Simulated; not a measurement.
# Br2Re2Bi8, r2SCAN with spin-orbit coupling: a self-consistent calculation at fixed positions

Program: an electronic-structure code (development build), plane waves with its own PAW datasets. The cell is a known structure type with other elements put in, then strained and with its atoms displaced. It was generated, and needn't be a real material.

## Input

Lengths are in Å, energies in eV and positions fractional. Keys for the starting density, mixing and convergence are left out.

```yaml
crystal:
  lattice:
    - [-0.020742, 7.359394, -0.001141]
    - [7.396315, -0.020742, 0.005493]
    - [3.682786, 3.670364, -6.732384]
  atoms:
    - { symbol: Br, position: [0.504449, 0.007794, 0.98336] }
    - { symbol: Br, position: [0.00413, 0.503644, 0.005621] }
    - { symbol: Re, position: [0.227588, 0.244811, 0.493109] }
    - { symbol: Re, position: [0.750141, 0.768257, 0.489408] }
    - { symbol: Bi, position: [0.776238, 0.268436, 0.76554] }
    - { symbol: Bi, position: [0.259115, 0.499733, 0.75193] }
    - { symbol: Bi, position: [0.484705, 0.982308, 0.756598] }
    - { symbol: Bi, position: [0.96368, 0.726182, 0.765971] }
    - { symbol: Bi, position: [0.728375, 0.541576, 0.253846] }
    - { symbol: Bi, position: [0.240578, 0.75088, 0.214503] }
    - { symbol: Bi, position: [0.065435, 0.246109, 0.201335] }
    - { symbol: Bi, position: [0.526302, 0.028003, 0.251139] }
kpoints:
  mp_grid: { grid: [3, 3, 3], shift: [0.0, 0.5, 0.5] }
magnetization:
  noncollinear: true
  spin_orbit: true
scf:
  occupations: { method: fermi_dirac }
hamiltonian:
  pseudopotentials: { kind: paw_fr }
  xc: r2scan
basis:
  ecutwfc: 500
```

## Result

- Free energy: -126270.8611 eV per cell, -10522.5718 eV per atom (its zero depends on the PAW datasets)
- Energy extrapolated to zero smearing: -126270.6770 eV per cell
- Valence electrons: 164
- k-points at the start of the run: 14
- Spin: spinor wavefunctions, with every site's spin moment under 0.01 μB

Electrons near each atom are the smooth valence density's integral over a sphere (radii in Å: Br 1.40, Re 1.40, Bi 1.40). The spheres may overlap, only waves up to 11 Å⁻¹ are summed, and the values aren't ionic charges.

| Atom | Electrons |
|---|---|
| Br 1 | 7.80 |
| Br 2 | 7.84 |
| Re 3 | 13.03 |
| Re 4 | 13.06 |
| Bi 5 | 13.16 |
| Bi 6 | 13.26 |
| Bi 7 | 13.34 |
| Bi 8 | 13.28 |
| Bi 9 | 13.01 |
| Bi 10 | 13.20 |
| Bi 11 | 13.26 |
| Bi 12 | 12.98 |

Long-wave Fourier components of the smooth valence density, as its integral over the cell times exp(-iG·r), in electrons:

| h k l | d, Å | Re | Im |
|---|---|---|---|
| 0 0 1 | 6.735 | -5.42 | -0.30 |
| 0 1 0 | 6.487 | -0.91 | 2.17 |
| 0 1 1 | 6.479 | -1.25 | -4.43 |
| 1 0 1 | 6.459 | -0.77 | -0.87 |
| 1 0 0 | 6.457 | 1.07 | -1.42 |
| 1 -1 0 | 5.231 | -21.9 | 2.29 |
| 1 1 1 | 5.202 | -19.0 | 1.67 |
| 1 -1 1 | 4.134 | -33.8 | -8.89 |
| 1 -1 -1 | 4.129 | -29.9 | 8.06 |
| 1 1 0 | 4.119 | -37.4 | -1.01 |
| 1 1 2 | 4.115 | -27.0 | -5.77 |
| 0 1 -1 | 3.841 | -1.52 | 1.90 |
| 0 1 2 | 3.835 | 1.58 | -2.08 |
| 1 0 2 | 3.833 | -5.50 | -5.31 |

A later search on this cell and these settings reached a state 80 meV per atom lower, so the state above isn't the ground state.
